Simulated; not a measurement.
# SeHo2, r2SCAN +U: a self-consistent calculation at fixed positions

Program: an electronic-structure code (development build), plane waves with its own PAW datasets. The cell is a known structure type with other elements put in, then strained and with its atoms displaced. It was generated, and needn't be a real material.

## Input

Lengths are in Å, energies in eV and positions fractional. Keys for the starting density, mixing and convergence are left out.

```yaml
crystal:
  lattice:
    - [-0.022267, 3.545375, 3.666245]
    - [3.555375, -0.015237, 3.659215]
    - [3.649438, 3.632408, -0.1093]
  atoms:
    - { symbol: Se, position: [0.0205, 0.944591, 0.008684] }
    - { symbol: Ho, position: [0.294699, 0.239593, 0.276254] }
    - { symbol: Ho, position: [0.686821, 0.83557, 0.720675] }
kpoints:
  mp_grid: { grid: [4, 4, 4], shift: [0.5, 0.0, 0.0] }
magnetization:
  spin_polarized: false
scf:
  occupations: { method: fermi_dirac }
hamiltonian:
  pseudopotentials: { kind: paw }
  xc: r2scan
  hubbard:
    projectors: all-electron-ortho-atomic
    sites: [{ species: Ho, l: f, u_eff: 3.21 }]
basis:
  ecutwfc: 500
```

## Result

- Free energy: -28133.9974 eV per cell, -9377.9991 eV per atom (its zero depends on the PAW datasets)
- Energy extrapolated to zero smearing: -28133.8430 eV per cell
- Valence electrons: 58
- k-points at the start of the run: 32
- Spin: not polarised

Electrons near each atom are the smooth valence density's integral over a sphere (radii in Å: Se 1.40, Ho 1.40). The spheres may overlap, only waves up to 11 Å⁻¹ are summed, and the values aren't ionic charges.

| Atom | Electrons |
|---|---|
| Se 1 | 15.10 |
| Ho 2 | 18.91 |
| Ho 3 | 18.94 |

Eigenvalues of the Hubbard occupation matrices (for one spin):

- Ho 2 4f: 0.01 0.39 0.99 1.00 1.00 1.00 1.00
- Ho 3 4f: 0.01 0.39 0.99 1.00 1.00 1.00 1.00

Long-wave Fourier components of the smooth valence density, as its integral over the cell times exp(-iG·r), in electrons:

| h k l | d, Å | Re | Im |
|---|---|---|---|
| 0 0 1 | 4.316 | 7.27 | -0.76 |
| 1 0 0 | 4.180 | 1.90 | -2.31 |
| 0 1 0 | 4.170 | 21.4 | 2.15 |
| 1 1 1 | 4.149 | 19.4 | 0.97 |
| 1 1 0 | 3.715 | -18.1 | 8.16 |
| 0 1 1 | 3.612 | -17.5 | 10.3 |
| 1 0 1 | 3.595 | -14.1 | -4.04 |
| 1 0 -1 | 2.631 | 34.3 | 0.43 |
| 0 1 -1 | 2.620 | 30.4 | -1.47 |
| 1 1 2 | 2.573 | 32.0 | -2.51 |
| 1 2 1 | 2.550 | 30.7 | -4.73 |
| 2 1 1 | 2.549 | 30.1 | -1.96 |
| 1 -1 0 | 2.524 | 26.9 | 1.19 |
| 1 1 -1 | 2.269 | 11.3 | 1.84 |

This state isn't known to be the ground state.
